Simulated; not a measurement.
# NiCl2, PBE: a self-consistent calculation at fixed positions

Program: an electronic-structure code (development build), plane waves with its own PAW datasets. The cell is strained, with displaced atoms. It was generated, and needn't be a real material.

## Input

Lengths are in Å, energies in eV and positions fractional. Keys for the starting density, mixing and convergence are left out.

```yaml
crystal:
  lattice:
    - [3.627034, -0.005601, -0.002931]
    - [-1.818367, 3.136219, -0.001934]
    - [-0.001548, -2.095344, 5.903246]
  atoms:
    - { symbol: Ni, position: [0.976655, 0.985711, 0.020392] }
    - { symbol: Cl, position: [0.296224, 0.539777, 0.772245] }
    - { symbol: Cl, position: [0.7393, 0.513847, 0.25872] }
kpoints:
  mp_grid: { grid: [6, 6, 3], shift: [0.5, 0.5, 0.5] }
magnetization:
  spin_polarized: false
scf:
  occupations: { method: fermi_dirac }
  lower_state_search: "off"
hamiltonian:
  pseudopotentials: { kind: paw }
  xc: pbe
basis:
  ecutwfc: 420
```

## Result

- Free energy: -7999.6443 eV per cell, -2666.5481 eV per atom (its zero depends on the PAW datasets)
- Energy extrapolated to zero smearing: -7999.5256 eV per cell
- Valence electrons: 32
- k-points at the start of the run: 54
- Spin: not polarised

Electrons near each atom are the smooth valence density's integral over a sphere (radii in Å: Ni 1.38, Cl 1.28). The spheres may overlap, only waves up to 11 Å⁻¹ are summed, and the values aren't ionic charges.

| Atom | Electrons |
|---|---|
| Ni 1 | 17.09 |
| Cl 2 | 6.13 |
| Cl 3 | 6.13 |

Long-wave Fourier components of the smooth valence density, as its integral over the cell times exp(-iG·r), in electrons:

| h k l | d, Å | Re | Im |
|---|---|---|---|
| 0 0 1 | 5.901 | 16.8 | -2.14 |
| 1 -1 0 | 3.095 | 14.4 | 0.82 |
| 0 1 -1 | 3.087 | 13.6 | 2.93 |
| 1 0 0 | 3.086 | 12.2 | 2.15 |
| 1 -1 1 | 2.962 | 6.66 | -0.68 |
| 1 0 -1 | 2.957 | 6.16 | 3.77 |
| 0 1 0 | 2.952 | 6.70 | 2.36 |
| 0 0 2 | 2.950 | 6.38 | -2.10 |
| 1 -1 -1 | 2.563 | 17.5 | 3.10 |
| 0 1 -2 | 2.560 | 17.0 | 4.38 |
| 1 0 1 | 2.555 | 17.5 | -0.82 |
| 1 -1 2 | 2.350 | 10.7 | -2.23 |
| 1 0 -2 | 2.350 | 11.2 | 4.68 |
| 0 1 1 | 2.344 | 11.2 | -0.27 |

This state isn't known to be the ground state.
